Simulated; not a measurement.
# Si4Pr2, PBE: a self-consistent calculation at fixed positions

Program: an electronic-structure code (development build), plane waves with its own PAW datasets. The cell is strained, with displaced atoms. It was generated, and needn't be a real material.

## Input

Lengths are in Å, energies in eV and positions fractional. Keys for the starting density, mixing and convergence are left out.

```yaml
crystal:
  lattice:
    - [-0.029235, 3.88717, 0.00421]
    - [4.170162, -0.029235, 0.029217]
    - [2.022321, 1.922031, -6.493809]
  atoms:
    - { symbol: Si, position: [0.397038, 0.406393, 0.159005] }
    - { symbol: Si, position: [0.112046, 0.614055, 0.669637] }
    - { symbol: Si, position: [0.323724, 0.861361, 0.33802] }
    - { symbol: Si, position: [0.610237, 0.568066, 0.867274] }
    - { symbol: Pr, position: [0.031336, 0.016271, 0.979393] }
    - { symbol: Pr, position: [0.755259, 0.249252, 0.517937] }
kpoints:
  mp_grid: { grid: [5, 5, 3], shift: [0.0, 0.0, 0.5] }
magnetization:
  spin_polarized: false
scf:
  occupations: { method: fermi_dirac }
  lower_state_search: "off"
hamiltonian:
  pseudopotentials: { kind: paw }
  xc: pbe
basis:
  ecutwfc: 420
```

## Result

- Free energy: -16412.7484 eV per cell, -2735.4581 eV per atom (its zero depends on the PAW datasets)
- Energy extrapolated to zero smearing: -16412.4471 eV per cell
- Valence electrons: 42
- k-points at the start of the run: 38
- Spin: not polarised

Electrons near each atom are the smooth valence density's integral over a sphere (radii in Å: Si 1.40, Pr 1.40). The spheres may overlap, only waves up to 11 Å⁻¹ are summed, and the values aren't ionic charges.

| Atom | Electrons |
|---|---|
| Si 1 | 4.06 |
| Si 2 | 4.09 |
| Si 3 | 3.76 |
| Si 4 | 4.30 |
| Pr 5 | 10.66 |
| Pr 6 | 10.62 |

Long-wave Fourier components of the smooth valence density, as its integral over the cell times exp(-iG·r), in electrons:

| h k l | d, Å | Re | Im |
|---|---|---|---|
| 0 0 1 | 6.510 | 0.63 | 2.36 |
| 0 1 0 | 3.988 | 4.11 | -6.12 |
| 0 1 1 | 3.954 | 5.19 | 4.10 |
| 1 0 0 | 3.727 | 5.27 | 3.24 |
| 1 0 1 | 3.722 | 2.13 | -4.06 |
| 0 0 2 | 3.255 | 10.2 | 0.39 |
| 0 1 -1 | 3.029 | 4.40 | 4.85 |
| 0 1 2 | 2.985 | 3.62 | -3.87 |
| 1 0 -1 | 2.899 | 5.44 | -7.25 |
| 1 0 2 | 2.892 | 5.72 | 5.19 |
| 1 -1 0 | 2.864 | 0.02 | -0.78 |
| 1 1 1 | 2.823 | 0.20 | -0.65 |
| 1 -1 1 | 2.630 | 10.5 | -0.68 |
| 1 -1 -1 | 2.614 | 10.2 | -0.54 |

This state isn't known to be the ground state.
